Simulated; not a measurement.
# MnTm2O6, r2SCAN: a self-consistent calculation at fixed positions

Program: an electronic-structure code (development build), plane waves with its own PAW datasets. The cell is disordered. It was generated, and needn't be a real material.

## Input

Lengths are in Å, energies in eV and positions fractional. Keys for the starting density, mixing and convergence are left out.

```yaml
crystal:
  lattice:
    - [3.589708, -0.389205, 0.39243]
    - [0.521821, 6.020938, 1.309271]
    - [0.962175, 1.100095, 5.684942]
  atoms:
    - { symbol: Mn, position: [0.453398, 0.661592, 0.736391] }
    - { symbol: Tm, position: [0.209245, 0.086879, 0.965838] }
    - { symbol: Tm, position: [0.562039, 0.272299, 0.333677] }
    - { symbol: O, position: [0.31917, 0.626084, 0.408643] }
    - { symbol: O, position: [0.834554, 0.399013, 0.672375] }
    - { symbol: O, position: [0.872461, 0.622399, 0.359192] }
    - { symbol: O, position: [0.649876, 0.718835, 0.11143] }
    - { symbol: O, position: [0.170319, 0.879497, 0.439299] }
    - { symbol: O, position: [0.928316, 0.828952, 0.7976] }
kpoints:
  mp_grid: { grid: [5, 3, 4], shift: [0.5, 0.5, 0.0] }
magnetization:
  spin_polarized: false
scf:
  occupations: { method: fermi_dirac, width: 0.0245 }
  lower_state_search: standard
hamiltonian:
  pseudopotentials: { kind: paw }
  xc: r2scan
basis:
  ecutwfc: 500
```

## Result

- Free energy: -33142.0828 eV per cell, -3682.4536 eV per atom (its zero depends on the PAW datasets)
- Energy extrapolated to zero smearing: -33142.0467 eV per cell
- Valence electrons: 97
- k-points at the start of the run: 31
- Spin: not polarised

Electrons near each atom are the smooth valence density's integral over a sphere (radii in Å: Mn 1.40, Tm 1.40, O 0.95). The spheres may overlap, only waves up to 11 Å⁻¹ are summed, and the values aren't ionic charges.

| Atom | Electrons |
|---|---|
| Mn 1 | 14.10 |
| Tm 2 | 20.80 |
| Tm 3 | 20.82 |
| O 4 | 5.54 |
| O 5 | 5.52 |
| O 6 | 5.49 |
| O 7 | 5.53 |
| O 8 | 5.53 |
| O 9 | 5.54 |

Long-wave Fourier components of the smooth valence density, as its integral over the cell times exp(-iG·r), in electrons:

| h k l | d, Å | Re | Im |
|---|---|---|---|
| 0 1 0 | 5.630 | 0.68 | -0.65 |
| 0 0 1 | 5.179 | -1.49 | -2.46 |
| 0 1 1 | 4.972 | 4.68 | -1.28 |
| 1 0 0 | 3.499 | -14.6 | -8.36 |
| 1 0 1 | 3.345 | 16.0 | -2.58 |
| 0 1 -1 | 3.207 | 33.0 | -4.29 |
| 1 -1 0 | 3.129 | 11.3 | -23.9 |
| 1 1 1 | 3.106 | 3.54 | -18.3 |
| 0 2 1 | 3.061 | 14.1 | -3.80 |
| 0 1 2 | 2.841 | 30.2 | -0.39 |
| 1 1 0 | 2.836 | 12.5 | -11.2 |
| 0 2 0 | 2.815 | -16.4 | -16.0 |
| 1 -1 1 | 2.690 | 2.20 | 7.30 |
| 1 -1 -1 | 2.666 | 36.7 | -5.75 |

This state isn't known to be the ground state.
